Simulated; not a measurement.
# PdS4Ti, LDA: a self-consistent calculation at fixed positions

Program: an electronic-structure code (development build), plane waves with its own PAW datasets. The cell is a known structure type with other elements put in, at an estimated volume. It was generated, and needn't be a real material.

## Input

Lengths are in Å, energies in eV and positions fractional. Keys for the starting density, mixing and convergence are left out.

```yaml
crystal:
  lattice:
    - [0.0, 0.0, 4.12072659]
    - [5.46257905, -5.46257905, 2.06036329]
    - [5.46257905, 5.46257905, -2.06036329]
  atoms:
    - { symbol: Pd, position: [0.0, 0.0, 0.0], spin: 1, spin_axis: [0.68322, 0.68322, -0.2577] }
    - { symbol: S, position: [0.424, 0.014, 0.282] }
    - { symbol: S, position: [0.562, 0.282, 0.986] }
    - { symbol: S, position: [0.156, 0.986, 0.718] }
    - { symbol: S, position: [0.858, 0.718, 0.014] }
    - { symbol: Ti, position: [0.75, 0.5, 0.5], spin: -1, spin_axis: [0.68322, 0.68322, -0.2577] }
kpoints:
  mp_grid: { grid: [5, 3, 3], shift: [0.0, 0.0, 0.0] }
magnetization:
  noncollinear: true
  spin_orbit: false
scf:
  occupations: { method: methfessel_paxton, width: 0.2098 }
hamiltonian:
  pseudopotentials: { kind: paw }
  xc: lda
basis:
  ecutwfc: 420
```

## Result

- Free energy: -12760.8951 eV per cell, -2126.8158 eV per atom (its zero depends on the PAW datasets)
- Energy extrapolated to zero smearing: -12760.8815 eV per cell
- Valence electrons: 54
- k-points at the start of the run: 23
- Spin: spinor wavefunctions
- Total spin moment of the cell: about (0.5, 0.5, -0.2) μB

Electrons near each atom are the smooth valence density's integral over a sphere (radii in Å: Pd 1.40, S 1.32, Ti 1.40). The spheres may overlap, only waves up to 11 Å⁻¹ are summed, and the values aren't ionic charges. The spin moments are the program's own, under a smooth weight round each atom that overlaps its neighbours', so an atom can show some of a neighbour's spin and they needn't add up to the total.

| Atom | Electrons | Spin moment (x, y, z), μB |
|---|---|---|
| Pd 1 | 17.01 | 0.20, 0.20, -0.07 |
| S 2 | 4.84 | 0.36, 0.36, -0.14 |
| S 3 | 4.84 | 0.36, 0.36, -0.14 |
| S 4 | 4.84 | 0.36, 0.36, -0.14 |
| S 5 | 4.84 | 0.36, 0.36, -0.14 |
| Ti 6 | 10.29 | -1.27, -1.27, 0.48 |

Long-wave Fourier components of the smooth valence density, as its integral over the cell times exp(-iG·r), in electrons:

| h k l | d, Å | Re | Im |
|---|---|---|---|
| 0 0 1 | 7.725 | 14.5 | 0.00 |
| 0 1 0 | 7.725 | 14.5 | 0.00 |
| 0 1 1 | 5.463 | 21.4 | 0.00 |
| 0 1 -1 | 5.463 | 21.4 | 0.00 |
| 0 0 2 | 3.863 | 22.3 | 0.00 |
| 0 2 0 | 3.863 | 22.3 | 0.00 |
| 1 0 0 | 3.856 | 11.3 | 7.91 |
| 1 0 -1 | 3.856 | 11.3 | -7.91 |
| 1 1 0 | 3.856 | 11.3 | -7.91 |
| 1 1 -1 | 3.856 | 11.3 | 7.91 |
| 0 1 2 | 3.455 | -1.04 | 0.00 |
| 0 1 -2 | 3.455 | -3.53 | 0.00 |
| 0 2 -1 | 3.455 | -1.04 | 0.00 |
| 0 2 1 | 3.455 | -3.53 | 0.00 |

This state isn't known to be the ground state.
